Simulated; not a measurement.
# PtTl2Br6, a composed functional: a self-consistent calculation at fixed positions

Program: an electronic-structure code (development build), plane waves with its own PAW datasets. The cell is a known structure type with other elements put in, at an estimated volume. It was generated, and needn't be a real material.

## Input

Lengths are in Å, energies in eV and positions fractional. Keys for the starting density, mixing and convergence are left out.

```yaml
crystal:
  lattice:
    - [0.0, 5.074066, 5.074066]
    - [5.074066, 0.0, 5.074066]
    - [5.074066, 5.074066, 0.0]
  atoms:
    - { symbol: Pt, position: [0.0, 0.0, 0.0] }
    - { symbol: Tl, position: [0.25, 0.25, 0.25] }
    - { symbol: Tl, position: [0.75, 0.75, 0.75] }
    - { symbol: Br, position: [0.765, 0.235, 0.235] }
    - { symbol: Br, position: [0.235, 0.765, 0.235] }
    - { symbol: Br, position: [0.235, 0.765, 0.765] }
    - { symbol: Br, position: [0.765, 0.235, 0.765] }
    - { symbol: Br, position: [0.235, 0.235, 0.765] }
    - { symbol: Br, position: [0.765, 0.765, 0.235] }
kpoints:
  mp_grid: { grid: [3, 3, 3], shift: [0.0, 0.0, 0.0] }
magnetization:
  spin_polarized: false
scf:
  occupations: { method: cold, width: 0.029 }
  lower_state_search: "off"
hamiltonian:
  pseudopotentials: { kind: paw }
  xc:
    exchange: { pbe: { weight: 1.0, kappa: 0.797, mu: 0.2097 } }
    correlation: { pbe: { weight: 1.0, beta: 0.074 } }
basis:
  ecutwfc: 420
```

## Result

- Free energy: -52008.7458 eV per cell, -5778.7495 eV per atom (its zero depends on the PAW datasets)
- Energy extrapolated to zero smearing: -52008.7458 eV per cell
- Valence electrons: 86
- k-points at the start of the run: 4
- Spin: not polarised

Electrons near each atom are the smooth valence density's integral over a sphere (radii in Å: Pt 1.40, Tl 1.40, Br 1.40). The spheres may overlap, only waves up to 11 Å⁻¹ are summed, and the values aren't ionic charges.

| Atom | Electrons |
|---|---|
| Pt 1 | 17.39 |
| Tl 2 | 11.10 |
| Tl 3 | 11.10 |
| Br 4 | 6.15 |
| Br 5 | 6.15 |
| Br 6 | 6.15 |
| Br 7 | 6.15 |
| Br 8 | 6.15 |
| Br 9 | 6.15 |

Long-wave Fourier components of the smooth valence density, as its integral over the cell times exp(-iG·r), in electrons:

| h k l | d, Å | Re | Im |
|---|---|---|---|
| 1 1 1 | 5.859 | 18.6 | 0.00 |
| 0 0 1 | 5.859 | 18.6 | 0.00 |
| 0 1 0 | 5.859 | 18.6 | 0.00 |
| 1 0 0 | 5.859 | 18.6 | 0.00 |
| 0 1 1 | 5.074 | 4.97 | 0.00 |
| 1 0 1 | 5.074 | 4.97 | 0.00 |
| 1 1 0 | 5.074 | 4.97 | 0.00 |
| 1 1 2 | 3.588 | 21.2 | 0.00 |
| 1 -1 0 | 3.588 | 21.2 | 0.00 |
| 0 1 -1 | 3.588 | 21.2 | 0.00 |
| 1 0 -1 | 3.588 | 21.2 | 0.00 |
| 1 2 1 | 3.588 | 21.2 | 0.00 |
| 2 1 1 | 3.588 | 21.2 | 0.00 |
| 0 1 2 | 3.060 | 10.4 | 0.00 |

This state isn't known to be the ground state.
